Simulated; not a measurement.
# F6KRb2Bi, PBEsol: a self-consistent calculation at fixed positions

Program: an electronic-structure code (development build), plane waves with its own PAW datasets. The cell is a slab in vacuum. It was generated, and needn't be a real material.

## Input

Lengths are in Å, energies in eV and positions fractional. Keys for the starting density, mixing and convergence are left out.

```yaml
crystal:
  lattice:
    - [6.54151, 0.0, 0.0]
    - [3.06509, 5.809454, 0.0]
    - [0.0, 0.0, 17.669927]
  atoms:
    - { symbol: F, position: [0.361809, 0.877299, 0.107362] }
    - { symbol: F, position: [0.520705, 0.550455, 0.264804] }
    - { symbol: F, position: [0.062282, 0.540837, 0.267949] }
    - { symbol: F, position: [0.880779, 0.887159, 0.103477] }
    - { symbol: F, position: [0.888056, 0.362211, 0.107799] }
    - { symbol: F, position: [0.534484, 0.075079, 0.266626] }
    - { symbol: K, position: [0.706084, 0.712779, 0.183728] }
    - { symbol: Rb, position: [0.377698, 0.372358, 0.11086] }
    - { symbol: Rb, position: [0.040765, 0.046913, 0.262428] }
    - { symbol: Bi, position: [0.046748, 0.037895, 0.034233] }
kpoints:
  mp_grid: { grid: [3, 3, 1], shift: [0.0, 0.5, 0.0] }
magnetization:
  spin_polarized: false
scf:
  occupations: { method: fermi_dirac }
  lower_state_search: "off"
hamiltonian:
  pseudopotentials: { kind: paw }
  xc: pbesol
basis:
  ecutwfc: 420
```

## Result

- Free energy: -24995.7692 eV per cell, -2499.5769 eV per atom (its zero depends on the PAW datasets)
- Energy extrapolated to zero smearing: -24995.5651 eV per cell
- Valence electrons: 84
- k-points at the start of the run: 5
- Spin: not polarised

Electrons near each atom are the smooth valence density's integral over a sphere (radii in Å: F 0.96, K 1.40, Rb 1.40, Bi 1.40). The spheres may overlap, only waves up to 11 Å⁻¹ are summed, and the values aren't ionic charges.

| Atom | Electrons |
|---|---|
| F 1 | 6.62 |
| F 2 | 6.54 |
| F 3 | 6.53 |
| F 4 | 6.64 |
| F 5 | 6.61 |
| F 6 | 6.54 |
| K 7 | 7.96 |
| Rb 8 | 7.42 |
| Rb 9 | 7.42 |
| Bi 10 | 12.63 |

Long-wave Fourier components of the smooth valence density, as its integral over the cell times exp(-iG·r), in electrons:

| h k l | d, Å | Re | Im |
|---|---|---|---|
| 0 0 1 | 17.670 | 37.7 | -59.5 |
| 0 0 2 | 8.835 | -15.5 | -34.0 |
| 0 0 3 | 5.890 | -1.28 | -3.04 |
| 0 1 0 | 5.809 | 10.2 | 2.10 |
| 1 0 0 | 5.786 | 9.66 | 0.64 |
| 1 1 0 | 5.613 | 6.21 | -7.52 |
| 0 1 1 | 5.519 | 15.3 | -1.05 |
| 0 1 -1 | 5.519 | 7.61 | 0.35 |
| 1 0 1 | 5.498 | 14.0 | -1.24 |
| 1 0 -1 | 5.498 | 8.12 | -0.55 |
| 1 1 1 | 5.350 | 5.78 | -5.85 |
| 1 1 -1 | 5.350 | 10.9 | -9.29 |
| 0 1 2 | 4.854 | 15.3 | -10.1 |
| 0 1 -2 | 4.854 | 8.99 | -0.88 |

This state isn't known to be the ground state.
